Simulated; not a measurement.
# Si4S4I4, r2SCAN: a self-consistent calculation at fixed positions

Program: an electronic-structure code (development build), plane waves with its own PAW datasets. The cell is a known structure type with other elements put in, then strained and with its atoms displaced. It was generated, and needn't be a real material.

## Input

Lengths are in Å, energies in eV and positions fractional. Keys for the starting density, mixing and convergence are left out.

```yaml
crystal:
  lattice:
    - [8.143006, 0.144607, 0.001751]
    - [0.068613, 3.808331, 0.002804]
    - [0.002095, 0.007074, 9.66995]
  atoms:
    - { symbol: Si, position: [0.101551, 0.256597, 0.131503] }
    - { symbol: Si, position: [0.364051, 0.744426, 0.632319] }
    - { symbol: Si, position: [0.610478, 0.266691, 0.369081] }
    - { symbol: Si, position: [0.888868, 0.744021, 0.868021] }
    - { symbol: S, position: [0.8408, 0.246931, 0.056683] }
    - { symbol: S, position: [0.659333, 0.751789, 0.550409] }
    - { symbol: S, position: [0.335789, 0.271293, 0.45559] }
    - { symbol: S, position: [0.152742, 0.759709, 0.955144] }
    - { symbol: I, position: [0.514799, 0.262825, 0.829137] }
    - { symbol: I, position: [0.997619, 0.727979, 0.32724] }
    - { symbol: I, position: [0.010704, 0.237383, 0.673201] }
    - { symbol: I, position: [0.486757, 0.766039, 0.173309] }
kpoints:
  mp_grid: { grid: [3, 5, 2], shift: [0.5, 0.0, 0.5] }
magnetization:
  spin_polarized: false
scf:
  occupations: { method: fermi_dirac, width: 0.0735 }
  lower_state_search: "off"
hamiltonian:
  pseudopotentials: { kind: paw }
  xc: r2scan
basis:
  ecutwfc: 500
```

## Result

- Free energy: -36290.5147 eV per cell, -3024.2096 eV per atom (its zero depends on the PAW datasets)
- Energy extrapolated to zero smearing: -36290.4408 eV per cell
- Valence electrons: 108
- k-points at the start of the run: 15
- Spin: not polarised

Electrons near each atom are the smooth valence density's integral over a sphere (radii in Å: Si 1.40, S 1.32, I 1.40). The spheres may overlap, only waves up to 11 Å⁻¹ are summed, and the values aren't ionic charges.

| Atom | Electrons |
|---|---|
| Si 1 | 3.06 |
| Si 2 | 2.83 |
| Si 3 | 2.89 |
| Si 4 | 2.94 |
| S 5 | 5.28 |
| S 6 | 5.15 |
| S 7 | 5.25 |
| S 8 | 5.26 |
| I 9 | 15.03 |
| I 10 | 15.05 |
| I 11 | 15.05 |
| I 12 | 15.04 |

Long-wave Fourier components of the smooth valence density, as its integral over the cell times exp(-iG·r), in electrons:

| h k l | d, Å | Re | Im |
|---|---|---|---|
| 0 0 1 | 9.670 | 0.10 | -0.23 |
| 1 0 0 | 8.139 | 0.84 | -0.83 |
| 1 0 1 | 6.228 | -12.4 | 0.84 |
| 1 0 -1 | 6.226 | -10.8 | 0.93 |
| 0 0 2 | 4.835 | -17.1 | -0.50 |
| 1 0 2 | 4.158 | -0.11 | -0.49 |
| 1 0 -2 | 4.156 | -0.28 | 0.45 |
| 2 0 0 | 4.069 | 44.0 | -1.66 |
| 0 1 0 | 3.807 | -0.97 | -0.06 |
| 2 0 1 | 3.751 | 5.62 | -0.16 |
| 2 0 -1 | 3.750 | -3.74 | 0.88 |
| 0 1 1 | 3.544 | 33.3 | 0.56 |
| 0 1 -1 | 3.540 | -31.1 | -0.68 |
| 1 1 0 | 3.496 | 0.66 | 0.03 |

This state isn't known to be the ground state.
